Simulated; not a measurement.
# ZrGa3, PBE0: a self-consistent calculation at fixed positions

Program: an electronic-structure code (development build), plane waves with its own PAW datasets. The cell is a known structure type with other elements put in, then strained and with its atoms displaced. It was generated, and needn't be a real material.

## Input

Lengths are in Å, energies in eV and positions fractional. Keys for the starting density, mixing and convergence are left out.

```yaml
crystal:
  lattice:
    - [4.00293, -0.008345, 0.022136]
    - [-0.008345, 3.995579, -0.021015]
    - [0.022136, -0.021015, 4.088721]
  atoms:
    - { symbol: Zr, position: [0.006837, 0.976889, 0.023288] }
    - { symbol: Ga, position: [0.987331, 0.477827, 0.513499] }
    - { symbol: Ga, position: [0.464373, 0.005067, 0.476913] }
    - { symbol: Ga, position: [0.487726, 0.503529, 0.021768] }
kpoints:
  mp_grid: { grid: [3, 3, 3], shift: [0, 0, 0] }
magnetization:
  spin_polarized: false
scf:
  occupations: { method: fermi_dirac, width: 0.0237 }
hamiltonian:
  pseudopotentials: { kind: paw }
  xc: pbe0
basis:
  ecutwfc: 420
```

## Result

The hybrid ran on the mesh above. Its free energy and density were then corrected to a 5×5×5 mesh, by adding the change that a PBE run showed between the two meshes.

- Free energy: -15537.7934 eV per cell, -3884.4484 eV per atom (its zero depends on the PAW datasets)
- Valence electrons: 51
- k-points at the start of the run: 14
- Spin: not polarised

Electrons near each atom are the smooth valence density's integral over a sphere (radii in Å: Zr 1.40, Ga 1.40). The spheres may overlap, only waves up to 11 Å⁻¹ are summed, and the values aren't ionic charges.

| Atom | Electrons |
|---|---|
| Zr 1 | 10.17 |
| Ga 2 | 12.14 |
| Ga 3 | 12.21 |
| Ga 4 | 12.18 |

Long-wave Fourier components of the smooth valence density, as its integral over the cell times exp(-iG·r), in electrons:

| h k l | d, Å | Re | Im |
|---|---|---|---|
| 0 0 1 | 4.088 | -2.55 | -3.23 |
| 1 0 0 | 4.003 | -2.31 | -2.64 |
| 0 1 0 | 3.995 | -2.54 | -0.40 |
| 1 0 1 | 2.876 | -4.04 | 2.71 |
| 0 1 -1 | 2.872 | -3.59 | 4.16 |
| 1 0 -1 | 2.845 | -3.09 | -2.06 |
| 0 1 1 | 2.843 | -3.20 | 0.86 |
| 1 -1 0 | 2.834 | -3.18 | -1.87 |
| 1 1 0 | 2.822 | -3.02 | -2.57 |
| 1 -1 1 | 2.345 | 26.6 | 0.28 |
| 1 1 1 | 2.323 | 26.8 | 2.78 |
| 1 1 -1 | 2.322 | 26.6 | 5.15 |
| 1 -1 -1 | 2.313 | 26.9 | 2.69 |
| 0 0 2 | 2.044 | 23.6 | -2.00 |

This state isn't known to be the ground state.
